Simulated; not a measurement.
# CAlH, PBE: a self-consistent calculation at fixed positions

Program: an electronic-structure code (development build), plane waves with its own PAW datasets. The system is an isolated atom, molecule or cluster in a periodic box.

## Input

Lengths are in Å, energies in eV and positions fractional. Keys for the starting density, mixing and convergence are left out.

```yaml
crystal:
  lattice:
    - [11.805374, 0.0, 0.0]
    - [0.0, 11.088556, 0.0]
    - [0.0, 0.0, 10.763913]
  atoms:
    - { symbol: C, position: [0.515911567, 0.515969551, 0.502567852] }
    - { symbol: Al, position: [0.414290211, 0.441071946, 0.545625217] }
    - { symbol: H, position: [0.585709789, 0.558928054, 0.454374783] }
kpoints:
  mp_grid: { grid: [1, 1, 1], shift: [0.0, 0.0, 0.0] }
magnetization:
  spin_polarized: false
scf:
  occupations: { method: gaussian, width: 0.0255 }
  lower_state_search: "off"
hamiltonian:
  pseudopotentials: { kind: paw }
  xc: pbe
basis:
  ecutwfc: 420
```

## Result

- Free energy: -795.8107 eV per cell, -265.2702 eV per atom (its zero depends on the PAW datasets)
- Energy extrapolated to zero smearing: -795.7971 eV per cell
- Valence electrons: 8
- k-points at the start of the run: 1
- Spin: not polarised

Electrons near each atom are the smooth valence density's integral over a sphere (radii in Å: C 1.06, Al 1.40, H 0.66). The spheres may overlap, only waves up to 11 Å⁻¹ are summed, and the values aren't ionic charges.

| Atom | Electrons |
|---|---|
| C 1 | 3.95 |
| Al 2 | 2.75 |
| H 3 | 0.86 |

Long-wave Fourier components of the smooth valence density, as its integral over the cell times exp(-iG·r), in electrons:

| h k l | d, Å | Re | Im |
|---|---|---|---|
| 1 0 0 | 11.805 | -7.02 | -0.40 |
| 0 1 0 | 11.089 | -7.18 | -0.18 |
| 0 0 1 | 10.764 | -7.32 | 0.43 |
| 1 1 0 | 8.082 | 5.76 | 0.23 |
| 1 -1 0 | 8.082 | 6.96 | 0.20 |
| 1 0 1 | 7.954 | 6.82 | -0.06 |
| 1 0 -1 | 7.954 | 6.10 | 0.60 |
| 0 1 1 | 7.723 | 6.87 | -0.25 |
| 0 1 -1 | 7.723 | 6.33 | 0.43 |
| 1 1 1 | 6.463 | -5.84 | 0.12 |
| 1 1 -1 | 6.463 | -4.87 | -0.27 |
| 1 -1 1 | 6.463 | -6.49 | 0.16 |
| 1 -1 -1 | 6.463 | -6.31 | -0.49 |
| 2 0 0 | 5.903 | 4.90 | 0.09 |

This state isn't known to be the ground state.
